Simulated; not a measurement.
# Sn3Rh3Ho3, PBE: a self-consistent calculation at fixed positions

Program: an electronic-structure code (development build), plane waves with its own PAW datasets. The cell is disordered. It was generated, and needn't be a real material.

## Input

Lengths are in Å, energies in eV and positions fractional. Keys for the starting density, mixing and convergence are left out.

```yaml
crystal:
  lattice:
    - [6.090209, 0.148711, -0.615809]
    - [0.80754, 5.794523, 1.327071]
    - [0.322048, -1.292297, 5.071933]
  atoms:
    - { symbol: Sn, position: [0.762367, 0.091534, 0.189549] }
    - { symbol: Sn, position: [0.359027, 0.989897, 0.945366] }
    - { symbol: Sn, position: [0.785471, 0.459686, 0.508791] }
    - { symbol: Rh, position: [0.832219, 0.065722, 0.708811] }
    - { symbol: Ho, position: [0.297239, 0.455104, 0.804103] }
    - { symbol: Ho, position: [0.157202, 0.753647, 0.318841] }
    - { symbol: Ho, position: [0.729692, 0.645011, 0.00864] }
    - { symbol: Rh, position: [0.445002, 0.073125, 0.485541] }
    - { symbol: Rh, position: [0.108337, 0.285927, 0.240087] }
kpoints:
  mp_grid: { grid: [3, 3, 4], shift: [0.0, 0.5, 0.0] }
magnetization:
  spin_polarized: false
scf:
  occupations: { method: fermi_dirac }
  lower_state_search: "off"
hamiltonian:
  pseudopotentials: { kind: paw }
  xc: pbe
basis:
  ecutwfc: 420
```

## Result

- Free energy: -71233.1730 eV per cell, -7914.7970 eV per atom (its zero depends on the PAW datasets)
- Energy extrapolated to zero smearing: -71232.1599 eV per cell
- Valence electrons: 156
- k-points at the start of the run: 19
- Spin: not polarised

Electrons near each atom are the smooth valence density's integral over a sphere (radii in Å: Sn 1.40, Rh 1.40, Ho 1.40). The spheres may overlap, only waves up to 11 Å⁻¹ are summed, and the values aren't ionic charges.

| Atom | Electrons |
|---|---|
| Sn 1 | 12.69 |
| Sn 2 | 12.57 |
| Sn 3 | 12.56 |
| Rh 4 | 16.26 |
| Ho 5 | 19.08 |
| Ho 6 | 19.12 |
| Ho 7 | 19.19 |
| Rh 8 | 16.42 |
| Rh 9 | 16.46 |

Long-wave Fourier components of the smooth valence density, as its integral over the cell times exp(-iG·r), in electrons:

| h k l | d, Å | Re | Im |
|---|---|---|---|
| 1 0 0 | 6.062 | 3.43 | -1.85 |
| 0 1 0 | 5.944 | 5.80 | -8.29 |
| 0 0 1 | 5.239 | 2.51 | -8.24 |
| 1 1 0 | 4.562 | -10.4 | 4.16 |
| 1 0 -1 | 4.045 | 1.06 | 21.8 |
| 1 -1 0 | 3.985 | -8.74 | 3.96 |
| 0 1 -1 | 3.950 | -13.8 | 17.6 |
| 0 1 1 | 3.910 | -1.42 | 5.94 |
| 1 0 1 | 3.887 | -8.87 | -13.7 |
| 1 1 -1 | 3.507 | 1.72 | -9.93 |
| 1 1 1 | 3.377 | -21.5 | -5.47 |
| 1 -1 -1 | 3.202 | 35.0 | -5.08 |
| 1 -1 1 | 3.142 | 13.3 | 26.1 |
| 2 0 0 | 3.031 | -42.2 | 10.2 |

This state isn't known to be the ground state.
